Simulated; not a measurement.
# F4H8, PBE: a self-consistent calculation at fixed positions

Program: an electronic-structure code (development build), plane waves with its own PAW datasets. The cell is a known structure type with other elements put in, at an estimated volume. It was generated, and needn't be a real material.

## Input

Lengths are in Å, energies in eV and positions fractional. Keys for the starting density, mixing and convergence are left out.

```yaml
crystal:
  lattice:
    - [0.0, 4.847679, 0.0]
    - [4.847679, 0.0, 0.0]
    - [2.423839, 2.423839, -3.535307]
  atoms:
    - { symbol: F, position: [0.3571, 0.1071, 0.7858] }
    - { symbol: F, position: [0.1071, 0.3571, 0.2858] }
    - { symbol: F, position: [0.6429, 0.8929, 0.2142] }
    - { symbol: F, position: [0.8929, 0.6429, 0.7142] }
    - { symbol: H, position: [0.6092, 0.1935, 0.613] }
    - { symbol: H, position: [0.1935, 0.2778, 0.113] }
    - { symbol: H, position: [0.2778, 0.1935, 0.613] }
    - { symbol: H, position: [0.1935, 0.6092, 0.113] }
    - { symbol: H, position: [0.3908, 0.8065, 0.387] }
    - { symbol: H, position: [0.8065, 0.3908, 0.887] }
    - { symbol: H, position: [0.7222, 0.8065, 0.387] }
    - { symbol: H, position: [0.8065, 0.7222, 0.887] }
kpoints:
  mp_grid: { grid: [5, 5, 5], shift: [0.0, 0.0, 0.5] }
magnetization:
  spin_polarized: false
scf:
  occupations: { method: fermi_dirac }
  lower_state_search: "off"
hamiltonian:
  pseudopotentials: { kind: paw }
  xc: pbe
basis:
  ecutwfc: 420
```

## Result

- Free energy: -3344.4024 eV per cell, -278.7002 eV per atom (its zero depends on the PAW datasets)
- Energy extrapolated to zero smearing: -3344.3701 eV per cell
- Valence electrons: 36
- k-points at the start of the run: 18
- Spin: not polarised

Electrons near each atom are the smooth valence density's integral over a sphere (radii in Å: F 0.96, H 0.66). The spheres may overlap, only waves up to 11 Å⁻¹ are summed, and the values aren't ionic charges.

| Atom | Electrons |
|---|---|
| F 1 | 6.90 |
| F 2 | 6.90 |
| F 3 | 6.90 |
| F 4 | 6.90 |
| H 5 | 0.91 |
| H 6 | 0.91 |
| H 7 | 0.91 |
| H 8 | 0.91 |
| H 9 | 0.91 |
| H 10 | 0.91 |
| H 11 | 0.91 |
| H 12 | 0.91 |

Long-wave Fourier components of the smooth valence density, as its integral over the cell times exp(-iG·r), in electrons:

| h k l | d, Å | Re | Im |
|---|---|---|---|
| 0 1 1 | 3.998 | 1.53 | 0.00 |
| 1 0 1 | 3.998 | -1.53 | 0.00 |
| 0 1 0 | 3.998 | 1.53 | 0.00 |
| 1 0 0 | 3.998 | 1.53 | 0.00 |
| 1 1 2 | 2.461 | 19.4 | 0.00 |
| 1 1 0 | 2.461 | -19.4 | 0.00 |
| 1 -1 1 | 2.461 | 19.4 | 0.00 |
| 1 -1 -1 | 2.461 | -19.4 | 0.00 |
| 0 2 1 | 2.424 | 19.5 | 0.00 |
| 2 0 1 | 2.424 | -19.5 | 0.00 |
| 0 1 2 | 2.120 | 2.41 | 0.00 |
| 1 0 2 | 2.120 | 2.41 | 0.00 |
| 0 1 -1 | 2.120 | 2.41 | 0.00 |
| 1 0 -1 | 2.120 | -2.41 | 0.00 |

This state isn't known to be the ground state.
